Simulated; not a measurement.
# Li2PbSiS4, PBE: a self-consistent calculation at fixed positions

Program: an electronic-structure code (development build), plane waves with its own PAW datasets. The cell is strained, with displaced atoms. It was generated, and needn't be a real material.

## Input

Lengths are in Å, energies in eV and positions fractional. Keys for the starting density, mixing and convergence are left out.

```yaml
crystal:
  lattice:
    - [-3.19397, 3.151551, 3.68527]
    - [3.145237, -3.230551, 3.71056]
    - [3.159703, 3.196284, -3.75128]
  atoms:
    - { symbol: Li, position: [0.832108, 0.215046, 0.503845] }
    - { symbol: Li, position: [0.283365, 0.772106, 0.504781] }
    - { symbol: Pb, position: [0.534507, 0.45546, 0.019053] }
    - { symbol: Si, position: [0.947074, 0.00251, 0.964269] }
    - { symbol: S, position: [0.330147, 0.326537, 0.373853] }
    - { symbol: S, position: [0.655473, 0.019216, 0.000654] }
    - { symbol: S, position: [0.924927, 0.930911, 0.617449] }
    - { symbol: S, position: [0.109666, 0.672684, 0.018715] }
kpoints:
  mp_grid: { grid: [4, 4, 4], shift: [0.0, 0.5, 0.0] }
magnetization:
  spin_polarized: false
scf:
  occupations: { method: fermi_dirac }
  lower_state_search: "off"
hamiltonian:
  pseudopotentials: { kind: paw }
  xc: pbe
basis:
  ecutwfc: 420
```

## Result

- Free energy: -16563.8918 eV per cell, -2070.4865 eV per atom (its zero depends on the PAW datasets)
- Energy extrapolated to zero smearing: -16563.8918 eV per cell
- Valence electrons: 48
- k-points at the start of the run: 32
- Spin: not polarised

Electrons near each atom are the smooth valence density's integral over a sphere (radii in Å: Li 1.40, Pb 1.40, Si 1.40, S 1.32). The spheres may overlap, only waves up to 11 Å⁻¹ are summed, and the values aren't ionic charges.

| Atom | Electrons |
|---|---|
| Li 1 | 3.09 |
| Li 2 | 2.93 |
| Pb 3 | 11.84 |
| Si 4 | 5.04 |
| S 5 | 5.44 |
| S 6 | 5.82 |
| S 7 | 5.78 |
| S 8 | 5.33 |

Long-wave Fourier components of the smooth valence density, as its integral over the cell times exp(-iG·r), in electrons:

| h k l | d, Å | Re | Im |
|---|---|---|---|
| 0 1 -1 | 4.867 | -3.84 | -4.31 |
| 1 0 -1 | 4.829 | -4.71 | -0.21 |
| 0 1 0 | 4.766 | -2.71 | -1.56 |
| 1 0 0 | 4.766 | -4.56 | 1.65 |
| 1 -1 0 | 4.497 | 8.75 | -0.72 |
| 0 0 1 | 4.448 | 9.93 | -1.30 |
| 1 1 -1 | 3.697 | 4.62 | 2.61 |
| 1 -1 1 | 3.173 | 1.56 | -4.14 |
| 1 -1 -1 | 3.152 | 3.25 | -3.27 |
| 1 1 -2 | 2.878 | 10.2 | 8.77 |
| 0 2 -1 | 2.864 | 10.8 | -3.09 |
| 2 0 -1 | 2.848 | 9.72 | -13.4 |
| 1 1 0 | 2.810 | 10.8 | 7.90 |
| 1 -2 1 | 2.669 | -2.06 | 9.72 |

This state isn't known to be the ground state.
